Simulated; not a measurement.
# Sn2LaNi2, a composed functional: a self-consistent calculation at fixed positions

Program: an electronic-structure code (development build), plane waves with its own PAW datasets. The cell is strained, with displaced atoms. It was generated, and needn't be a real material.

## Input

Lengths are in Å, energies in eV and positions fractional. Keys for the starting density, mixing and convergence are left out.

```yaml
crystal:
  lattice:
    - [0.024171, 4.440337, 0.085342]
    - [4.441112, 0.024171, 0.119853]
    - [2.095755, 2.134783, -4.988769]
  atoms:
    - { symbol: Sn, position: [0.37623, 0.409746, 0.219318], spin: 0.0 }
    - { symbol: Sn, position: [0.634907, 0.692387, 0.673482], spin: 0.0 }
    - { symbol: La, position: [0.913321, 0.980745, 0.022391], spin: 0.0 }
    - { symbol: Ni, position: [0.809826, 0.178861, 0.535621], spin: 2.0 }
    - { symbol: Ni, position: [0.312967, 0.710889, 0.472475], spin: 2.0 }
kpoints:
  mp_grid: { grid: [3, 3, 2], shift: [0, 0, 0] }
magnetization:
  spin_polarized: true
scf:
  occupations: { method: fermi_dirac }
hamiltonian:
  pseudopotentials: { kind: paw }
  xc:
    exchange: pbe
    correlation: pbe
    exx: { coeff: 0.25, omega: 0.307 }
basis:
  ecutwfc: 420
```

## Result

The hybrid ran on the mesh above. Its free energy and density were then corrected to a 5×4×4 mesh, by adding the change that a PBE run showed between the two meshes.

- Free energy: -29986.4241 eV per cell, -5997.2848 eV per atom (its zero depends on the PAW datasets)
- Valence electrons: 75
- k-points at the start of the run: 10
- Spin: collinear, with every site's spin moment under 0.01 μB

Electrons near each atom are the smooth valence density's integral over a sphere (radii in Å: Sn 1.40, La 1.40, Ni 1.38). The spheres may overlap, only waves up to 11 Å⁻¹ are summed, and the values aren't ionic charges.

| Atom | Electrons |
|---|---|
| Sn 1 | 12.56 |
| Sn 2 | 12.95 |
| La 3 | 8.20 |
| Ni 4 | 18.08 |
| Ni 5 | 18.16 |

Long-wave Fourier components of the smooth valence density, as its integral over the cell times exp(-iG·r), in electrons:

| h k l | d, Å | Re | Im |
|---|---|---|---|
| 0 0 1 | 5.083 | -27.6 | -1.31 |
| 0 1 0 | 4.148 | -3.22 | 5.89 |
| 1 0 0 | 4.125 | -9.17 | 3.81 |
| 1 0 1 | 4.012 | -11.7 | 0.98 |
| 0 1 1 | 3.988 | -4.85 | 0.63 |
| 1 1 1 | 3.152 | -7.29 | 3.63 |
| 1 -1 0 | 3.123 | -0.66 | 25.2 |
| 0 1 -1 | 2.765 | 6.26 | -9.96 |
| 1 1 0 | 2.760 | 26.9 | 1.75 |
| 1 0 -1 | 2.744 | 19.1 | -4.27 |
| 1 -1 1 | 2.674 | 18.3 | -18.1 |
| 1 -1 -1 | 2.648 | 20.9 | -15.0 |
| 1 0 2 | 2.645 | 21.8 | 4.19 |
| 0 1 2 | 2.626 | 6.96 | 1.39 |

This state isn't known to be the ground state.
